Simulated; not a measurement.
# SeHf, PBE: a self-consistent calculation at fixed positions

Program: an electronic-structure code (development build), plane waves with its own PAW datasets. The system is an isolated atom, molecule or cluster in a periodic box.

## Input

Lengths are in Å, energies in eV and positions fractional. Keys for the starting density, mixing and convergence are left out.

```yaml
crystal:
  lattice:
    - [11.039639, 0.0, 0.0]
    - [0.0, 10.198565, 0.0]
    - [0.0, 0.0, 10.50853]
  atoms:
    - { symbol: Se, position: [0.373835747, 0.404447563, 0.620261973], spin: 2.0 }
    - { symbol: Hf, position: [0.626164253, 0.595552437, 0.379738027], spin: -2.0 }
kpoints:
  mp_grid: { grid: [1, 1, 1], shift: [0.0, 0.0, 0.0] }
magnetization:
  spin_polarized: true
scf:
  occupations: { method: fermi_dirac }
hamiltonian:
  pseudopotentials: { kind: paw }
  xc: pbe
basis:
  ecutwfc: 420
```

## Result

- Free energy: -21182.3287 eV per cell, -10591.1644 eV per atom (its zero depends on the PAW datasets)
- Energy extrapolated to zero smearing: -21182.2025 eV per cell
- Valence electrons: 42
- k-points at the start of the run: 1
- Spin: collinear
- Total spin moment of the cell: about 0.0 μB

Electrons near each atom are the smooth valence density's integral over a sphere (radii in Å: Se 1.40, Hf 1.40). The spheres may overlap, only waves up to 11 Å⁻¹ are summed, and the values aren't ionic charges. The spin moments are the program's own, from other spheres that don't overlap.

| Atom | Electrons | Spin moment, μB |
|---|---|---|
| Se 1 | 14.56 | 1.42 |
| Hf 2 | 23.54 | -1.39 |

Long-wave Fourier components of the smooth valence density, as its integral over the cell times exp(-iG·r), in electrons:

| h k l | d, Å | Re | Im |
|---|---|---|---|
| 1 0 0 | 11.040 | -28.4 | 6.44 |
| 0 0 1 | 10.508 | -29.3 | -6.18 |
| 0 1 0 | 10.199 | -33.1 | 5.08 |
| 1 0 1 | 7.612 | 38.8 | -0.33 |
| 1 0 -1 | 7.612 | 0.90 | -8.71 |
| 1 1 0 | 7.491 | 6.87 | -8.55 |
| 1 -1 0 | 7.491 | 38.0 | -1.66 |
| 0 1 1 | 7.319 | 38.2 | 1.34 |
| 0 1 -1 | 7.319 | 8.26 | -8.46 |
| 1 1 1 | 6.100 | -30.0 | 4.99 |
| 1 1 -1 | 6.100 | 20.4 | 7.00 |
| 1 -1 1 | 6.100 | -31.5 | -4.47 |
| 1 -1 -1 | 6.100 | -21.8 | 6.82 |
| 2 0 0 | 5.520 | -0.50 | -8.22 |

This state isn't known to be the ground state.
